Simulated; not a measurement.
# S8CuFeO4, a composed functional: a self-consistent calculation at fixed positions

Program: an electronic-structure code (development build), plane waves with its own PAW datasets. The cell is a known structure type with other elements put in, then strained and with its atoms displaced. It was generated, and needn't be a real material.

## Input

Lengths are in Å, energies in eV and positions fractional. Keys for the starting density, mixing and convergence are left out.

```yaml
crystal:
  lattice:
    - [-0.075563, 4.838091, 4.690825]
    - [4.892547, -0.205669, 4.820931]
    - [4.745697, 4.821348, -0.058819]
  atoms:
    - { symbol: S, position: [0.628937, 0.582141, 0.640996] }
    - { symbol: S, position: [0.151575, 0.64199, 0.628263] }
    - { symbol: S, position: [0.566792, 0.649859, 0.202441] }
    - { symbol: S, position: [0.622747, 0.137022, 0.62726] }
    - { symbol: S, position: [0.118207, 0.121473, 0.161923] }
    - { symbol: S, position: [0.642745, 0.114494, 0.139031] }
    - { symbol: S, position: [0.114747, 0.132899, 0.609213] }
    - { symbol: S, position: [0.14469, 0.5932, 0.120284] }
    - { symbol: Cu, position: [0.7641, 0.714927, 0.769714] }
    - { symbol: Fe, position: [0.988621, 0.991296, 0.000846] }
    - { symbol: O, position: [0.396629, 0.377166, 0.327553] }
    - { symbol: O, position: [0.861832, 0.372599, 0.383028] }
    - { symbol: O, position: [0.397562, 0.330598, 0.914656] }
    - { symbol: O, position: [0.349882, 0.888752, 0.34749] }
kpoints:
  mp_grid: { grid: [3, 3, 3], shift: [0.0, 0.5, 0.5] }
magnetization:
  spin_polarized: false
scf:
  occupations: { method: fermi_dirac, width: 0.1266 }
  lower_state_search: "off"
hamiltonian:
  pseudopotentials: { kind: paw }
  xc: { exchange: r2scan, correlation: pbe }
basis:
  ecutwfc: 500
```

## Result

- Free energy: -20611.3391 eV per cell, -1472.2385 eV per atom (its zero depends on the PAW datasets)
- Energy extrapolated to zero smearing: -20611.0486 eV per cell
- Valence electrons: 107
- k-points at the start of the run: 14
- Spin: not polarised

Electrons near each atom are the smooth valence density's integral over a sphere (radii in Å: S 1.32, Cu 1.40, Fe 1.40, O 0.95). The spheres may overlap, only waves up to 11 Å⁻¹ are summed, and the values aren't ionic charges.

| Atom | Electrons |
|---|---|
| S 1 | 5.05 |
| S 2 | 5.07 |
| S 3 | 5.08 |
| S 4 | 4.91 |
| S 5 | 5.04 |
| S 6 | 5.32 |
| S 7 | 5.06 |
| S 8 | 4.97 |
| Cu 9 | 18.71 |
| Fe 10 | 16.21 |
| O 11 | 5.32 |
| O 12 | 5.31 |
| O 13 | 5.31 |
| O 14 | 5.45 |

Long-wave Fourier components of the smooth valence density, as its integral over the cell times exp(-iG·r), in electrons:

| h k l | d, Å | Re | Im |
|---|---|---|---|
| 0 1 0 | 5.793 | 3.72 | 7.74 |
| 1 0 0 | 5.589 | 6.26 | 9.95 |
| 0 0 1 | 5.567 | 8.44 | 5.33 |
| 1 1 1 | 5.479 | 3.55 | -4.51 |
| 1 0 1 | 4.926 | -7.33 | 4.42 |
| 0 1 1 | 4.853 | -2.72 | -1.93 |
| 1 1 0 | 4.782 | 1.41 | -0.31 |
| 1 -1 0 | 3.538 | 26.6 | -5.79 |
| 0 1 -1 | 3.499 | 27.4 | 4.86 |
| 1 2 1 | 3.429 | 26.9 | 1.60 |
| 1 0 -1 | 3.384 | 27.8 | -2.54 |
| 1 1 2 | 3.382 | 28.3 | 2.15 |
| 2 1 1 | 3.367 | 26.8 | 3.74 |
| 1 -1 1 | 3.033 | 25.2 | 18.2 |

This state isn't known to be the ground state.
